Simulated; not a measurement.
# Cu2Si2W, PBE: a self-consistent calculation at fixed positions

Program: an electronic-structure code (development build), plane waves with its own PAW datasets. The cell is a known structure type with other elements put in, at an estimated volume. It was generated, and needn't be a real material.

## Input

Lengths are in Å, energies in eV and positions fractional. Keys for the starting density, mixing and convergence are left out.

```yaml
crystal:
  lattice:
    - [0.0, 3.739844, 0.0]
    - [3.739844, 0.0, 0.0]
    - [1.869922, 1.869922, -4.764439]
  atoms:
    - { symbol: Cu, position: [0.75, 0.25, 0.5], spin: 1, spin_axis: [0.35116, -0.19791, 0.91516] }
    - { symbol: Cu, position: [0.25, 0.75, 0.5], spin: 1, spin_axis: [0.43853, -0.42278, 0.79306] }
    - { symbol: Si, position: [0.368, 0.368, 0.264] }
    - { symbol: Si, position: [0.632, 0.632, 0.736] }
    - { symbol: W, position: [0.0, 0.0, 0.0], spin: 1, spin_axis: [0.75078, 0.59042, -0.29621] }
kpoints:
  mp_grid: { grid: [5, 5, 4], shift: [0.0, 0.0, 0.5] }
magnetization:
  noncollinear: true
  spin_orbit: false
scf:
  occupations: { method: gaussian, width: 0.0159 }
hamiltonian:
  pseudopotentials: { kind: paw }
  xc: pbe
basis:
  ecutwfc: 420
```

## Result

- Free energy: -24903.5620 eV per cell, -4980.7124 eV per atom (its zero depends on the PAW datasets)
- Energy extrapolated to zero smearing: -24903.5620 eV per cell
- Valence electrons: 60
- k-points at the start of the run: 50
- Spin: spinor wavefunctions
- Total spin moment of the cell: about (0.3, 0.2, -0.1) μB

Electrons near each atom are the smooth valence density's integral over a sphere (radii in Å: Cu 1.40, Si 1.40, W 1.40). The spheres may overlap, only waves up to 11 Å⁻¹ are summed, and the values aren't ionic charges. The spin moments are the program's own, under a smooth weight round each atom that overlaps its neighbours', so an atom can show some of a neighbour's spin and they needn't add up to the total.

| Atom | Electrons | Spin moment (x, y, z), μB |
|---|---|---|
| Cu 1 | 19.56 | 0.00, 0.00, 0.00 |
| Cu 2 | 19.56 | 0.00, 0.00, 0.00 |
| Si 3 | 4.09 | 0.00, 0.00, 0.00 |
| Si 4 | 4.09 | 0.00, 0.00, 0.00 |
| W 5 | 12.17 | 0.17, 0.11, -0.03 |

Long-wave Fourier components of the smooth valence density, as its integral over the cell times exp(-iG·r), in electrons:

| h k l | d, Å | Re | Im |
|---|---|---|---|
| 0 0 1 | 4.764 | -23.6 | 0.00 |
| 0 1 0 | 3.481 | 6.41 | 0.00 |
| 0 1 1 | 3.481 | 6.41 | 0.00 |
| 1 0 0 | 3.481 | 6.41 | 0.00 |
| 1 0 1 | 3.481 | 6.41 | 0.00 |
| 1 1 1 | 2.644 | -19.7 | 0.00 |
| 1 -1 0 | 2.644 | -19.7 | 0.00 |
| 0 1 2 | 2.421 | 6.19 | 0.00 |
| 0 1 -1 | 2.421 | 6.19 | 0.00 |
| 1 0 2 | 2.421 | 6.19 | 0.00 |
| 1 0 -1 | 2.421 | 6.19 | 0.00 |
| 0 0 2 | 2.382 | 30.2 | 0.00 |
| 1 1 0 | 2.312 | 30.1 | 0.00 |
| 1 1 2 | 2.312 | 30.1 | 0.00 |

This state isn't known to be the ground state.
